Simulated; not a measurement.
# Cs2Cu6S4, r2SCAN: a self-consistent calculation at fixed positions

Program: an electronic-structure code (development build), plane waves with its own PAW datasets. The cell is disordered. It was generated, and needn't be a real material.

## Input

Lengths are in Å, energies in eV and positions fractional. Keys for the starting density, mixing and convergence are left out.

```yaml
crystal:
  lattice:
    - [6.084031, 0.992985, -0.81431]
    - [0.813504, 6.188119, 0.359719]
    - [0.870517, -1.097804, 6.432093]
  atoms:
    - { symbol: Cs, position: [0.546889, 0.23329, 0.474857] }
    - { symbol: Cs, position: [0.732111, 0.942387, 0.954366] }
    - { symbol: Cu, position: [0.136047, 0.374557, 0.195548] }
    - { symbol: Cu, position: [0.038304, 0.514956, 0.558299] }
    - { symbol: Cu, position: [0.627315, 0.714744, 0.522913] }
    - { symbol: Cu, position: [0.322718, 0.652726, 0.081753] }
    - { symbol: Cu, position: [0.20664, 0.026849, 0.9576] }
    - { symbol: Cu, position: [0.723516, 0.511396, 0.172737] }
    - { symbol: S, position: [0.962989, 0.460812, 0.890321] }
    - { symbol: S, position: [0.328278, 0.328635, 0.881495] }
    - { symbol: S, position: [0.119486, 0.794849, 0.382681] }
    - { symbol: S, position: [0.989136, 0.168154, 0.680771] }
kpoints:
  mp_grid: { grid: [3, 3, 3], shift: [0.0, 0.5, 0.0] }
magnetization:
  spin_polarized: false
scf:
  occupations: { method: fermi_dirac, width: 0.0101 }
  lower_state_search: "off"
hamiltonian:
  pseudopotentials: { kind: paw }
  xc: r2scan
basis:
  ecutwfc: 500
```

## Result

- Free energy: -54777.5340 eV per cell, -4564.7945 eV per atom (its zero depends on the PAW datasets)
- Energy extrapolated to zero smearing: -54777.5330 eV per cell
- Valence electrons: 156
- k-points at the start of the run: 14
- Spin: not polarised

Electrons near each atom are the smooth valence density's integral over a sphere (radii in Å: Cs 1.40, Cu 1.40, S 1.32). The spheres may overlap, only waves up to 11 Å⁻¹ are summed, and the values aren't ionic charges.

| Atom | Electrons |
|---|---|
| Cs 1 | 6.78 |
| Cs 2 | 6.82 |
| Cu 3 | 18.69 |
| Cu 4 | 18.59 |
| Cu 5 | 18.21 |
| Cu 6 | 18.61 |
| Cu 7 | 18.60 |
| Cu 8 | 18.46 |
| S 9 | 5.67 |
| S 10 | 5.57 |
| S 11 | 5.18 |
| S 12 | 5.46 |

Long-wave Fourier components of the smooth valence density, as the integral over the cell of the density times exp(-iG·r), in electrons:

| h k l | d, Å | Re | Im |
|---|---|---|---|
| 0 0 1 | 6.555 | 14.2 | -19.1 |
| 0 1 0 | 5.982 | -40.5 | 10.0 |
| 1 0 0 | 5.973 | 14.2 | -18.0 |
| 1 1 0 | 4.970 | -23.7 | -27.9 |
| 0 1 -1 | 4.627 | 10.7 | -36.8 |
| 1 0 1 | 4.416 | -3.65 | -25.1 |
| 1 0 -1 | 4.415 | 0.82 | -34.1 |
| 0 1 1 | 4.237 | 14.8 | 16.8 |
| 1 1 -1 | 4.108 | 28.8 | -6.91 |
| 1 1 1 | 3.828 | 18.5 | -16.1 |
| 1 -1 0 | 3.741 | 1.35 | 10.6 |
| 1 -1 1 | 3.329 | 9.41 | -5.63 |
| 0 0 2 | 3.278 | 31.8 | -32.1 |
| 1 -1 -1 | 3.174 | 1.64 | -6.45 |

This state isn't known to be the ground state.
